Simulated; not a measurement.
# H2Ga2Sm2, a composed functional: a self-consistent calculation at fixed positions

Program: an electronic-structure code (development build), plane waves with its own PAW datasets. The cell is a known structure type with other elements put in, at an estimated volume. It was generated, and needn't be a real material.

## Input

Lengths are in Å, energies in eV and positions fractional. Keys for the starting density, mixing and convergence are left out.

```yaml
crystal:
  lattice:
    - [1.79133686, 3.10268563, 0.0]
    - [-1.79133686, 3.10268563, 0.0]
    - [-1.79133686, 1.03422524, 8.76392429]
  atoms:
    - { symbol: H, position: [0.198, 0.604, 0.594] }
    - { symbol: H, position: [0.802, 0.396, 0.406] }
    - { symbol: Ga, position: [0.3893, 0.2214, 0.1679] }
    - { symbol: Ga, position: [0.6107, 0.7786, 0.8321] }
    - { symbol: Sm, position: [0.11723, 0.76554, 0.35169], spin: 5.0 }
    - { symbol: Sm, position: [0.88277, 0.23446, 0.64831], spin: -5.0 }
kpoints:
  mp_grid: { grid: [4, 4, 1], shift: [0, 0, 0] }
magnetization:
  spin_polarized: true
scf:
  occupations: { method: fermi_dirac }
hamiltonian:
  pseudopotentials: { kind: paw }
  xc:
    exchange: pbe
    correlation: pbe
    exx: [{ coeff: 0.39, omega: 0.95 }, { coeff: 0.047 }]
basis:
  ecutwfc: 420
```

## Result

The hybrid ran on the mesh above. Its free energy and density were then corrected to a 6×6×2 mesh, by adding the change that a PBE run showed between the two meshes.

- Free energy: -24090.8964 eV per cell, -4015.1494 eV per atom (its zero depends on the PAW datasets)
- Valence electrons: 60
- k-points at the start of the run: 7
- Spin: collinear
- Total spin moment of the cell: about 0.0 μB

Electrons near each atom are the smooth valence density's integral over a sphere (radii in Å: H 0.66, Ga 1.40, Sm 1.40). The spheres may overlap, only waves up to 11 Å⁻¹ are summed, and the values aren't ionic charges. The spin moments are the program's own, from other spheres that don't overlap.

| Atom | Electrons | Spin moment, μB |
|---|---|---|
| H 1 | 0.76 | 0.00 |
| H 2 | 0.76 | 0.00 |
| Ga 3 | 12.01 | 0.04 |
| Ga 4 | 12.01 | -0.04 |
| Sm 5 | 14.05 | 4.88 |
| Sm 6 | 14.05 | -4.88 |

Long-wave Fourier components of the smooth valence density, as its integral over the cell times exp(-iG·r), in electrons:

| h k l | d, Å | Re | Im |
|---|---|---|---|
| 0 0 1 | 8.764 | -6.92 | 0.00 |
| 0 0 2 | 4.382 | -17.0 | 0.00 |
| 0 1 1 | 3.081 | -0.58 | 0.00 |
| 1 0 0 | 3.081 | -0.58 | 0.00 |
| 1 1 0 | 3.081 | -0.58 | 0.00 |
| 0 1 0 | 3.020 | 3.85 | 0.00 |
| 1 0 -1 | 3.020 | 3.85 | 0.00 |
| 1 1 1 | 3.020 | 3.85 | 0.00 |
| 0 0 3 | 2.921 | -1.82 | 0.00 |
| 0 1 2 | 2.806 | -31.5 | 0.00 |
| 1 0 1 | 2.806 | -31.5 | 0.00 |
| 1 1 -1 | 2.806 | -31.5 | 0.00 |
| 0 1 -1 | 2.672 | 4.33 | 0.00 |
| 1 0 -2 | 2.672 | 4.32 | 0.00 |

This state isn't known to be the ground state. An open f shell has many self-consistent states, and a run often ends in a higher one.
